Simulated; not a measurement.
# Rh6As4Dy, PBE: a self-consistent calculation at fixed positions

Program: an electronic-structure code (development build), plane waves with its own PAW datasets. The cell is a known structure type with other elements put in, then strained and with its atoms displaced. It was generated, and needn't be a real material.

## Input

Lengths are in Å, energies in eV and positions fractional. Keys for the starting density, mixing and convergence are left out.

```yaml
crystal:
  lattice:
    - [7.327926, 0.028038, -0.000584]
    - [-3.639682, 6.394283, -0.012154]
    - [-0.000304, -0.007487, 3.843831]
  atoms:
    - { symbol: Rh, position: [0.215382, 0.80129, 0.466168] }
    - { symbol: Rh, position: [0.607636, 0.8235, 0.423311] }
    - { symbol: Rh, position: [0.185898, 0.393598, 0.514042] }
    - { symbol: As, position: [0.796832, 0.19124, 0.57516] }
    - { symbol: As, position: [0.36763, 0.145251, 0.482363] }
    - { symbol: As, position: [0.842623, 0.621609, 0.505128] }
    - { symbol: As, position: [0.318562, 0.659076, 0.052837] }
    - { symbol: Dy, position: [0.012304, 0.960931, 0.027529] }
    - { symbol: Rh, position: [0.515014, 0.427747, 0.038565] }
    - { symbol: Rh, position: [0.912005, 0.445723, 0.881563] }
    - { symbol: Rh, position: [0.511402, 0.019983, 0.030898] }
kpoints:
  mp_grid: { grid: [3, 3, 5], shift: [0.5, 0.5, 0.0] }
magnetization:
  spin_polarized: false
scf:
  occupations: { method: fermi_dirac }
  lower_state_search: "off"
hamiltonian:
  pseudopotentials: { kind: paw }
  xc: pbe
basis:
  ecutwfc: 420
```

## Result

- Free energy: -68445.6437 eV per cell, -6222.3312 eV per atom (its zero depends on the PAW datasets)
- Energy extrapolated to zero smearing: -68445.1650 eV per cell
- Valence electrons: 182
- k-points at the start of the run: 23
- Spin: not polarised

Electrons near each atom are the smooth valence density's integral over a sphere (radii in Å: Rh 1.40, As 1.40, Dy 1.40). The spheres may overlap, only waves up to 11 Å⁻¹ are summed, and the values aren't ionic charges.

| Atom | Electrons |
|---|---|
| Rh 1 | 16.91 |
| Rh 2 | 16.47 |
| Rh 3 | 16.30 |
| As 4 | 14.94 |
| As 5 | 14.57 |
| As 6 | 14.56 |
| As 7 | 14.82 |
| Dy 8 | 17.96 |
| Rh 9 | 16.10 |
| Rh 10 | 16.97 |
| Rh 11 | 16.66 |

Long-wave Fourier components of the smooth valence density, as its integral over the cell times exp(-iG·r), in electrons:

| h k l | d, Å | Re | Im |
|---|---|---|---|
| 0 1 0 | 6.408 | -0.05 | 6.67 |
| 1 0 0 | 6.382 | -5.82 | -8.22 |
| 1 -1 0 | 6.341 | -19.2 | -2.72 |
| 0 0 1 | 3.844 | -10.1 | -6.36 |
| 1 1 0 | 3.703 | -3.83 | -0.21 |
| 1 -2 0 | 3.679 | 0.56 | -1.86 |
| 2 -1 0 | 3.664 | 3.68 | -7.38 |
| 0 1 -1 | 3.302 | -16.4 | 10.4 |
| 1 0 -1 | 3.296 | 4.20 | -16.0 |
| 0 1 1 | 3.291 | 15.1 | -11.1 |
| 1 0 1 | 3.290 | -17.6 | 18.4 |
| 1 -1 1 | 3.290 | 6.76 | -15.1 |
| 1 -1 -1 | 3.284 | 3.87 | 6.64 |
| 0 2 0 | 3.204 | 10.8 | 9.43 |

This state isn't known to be the ground state.
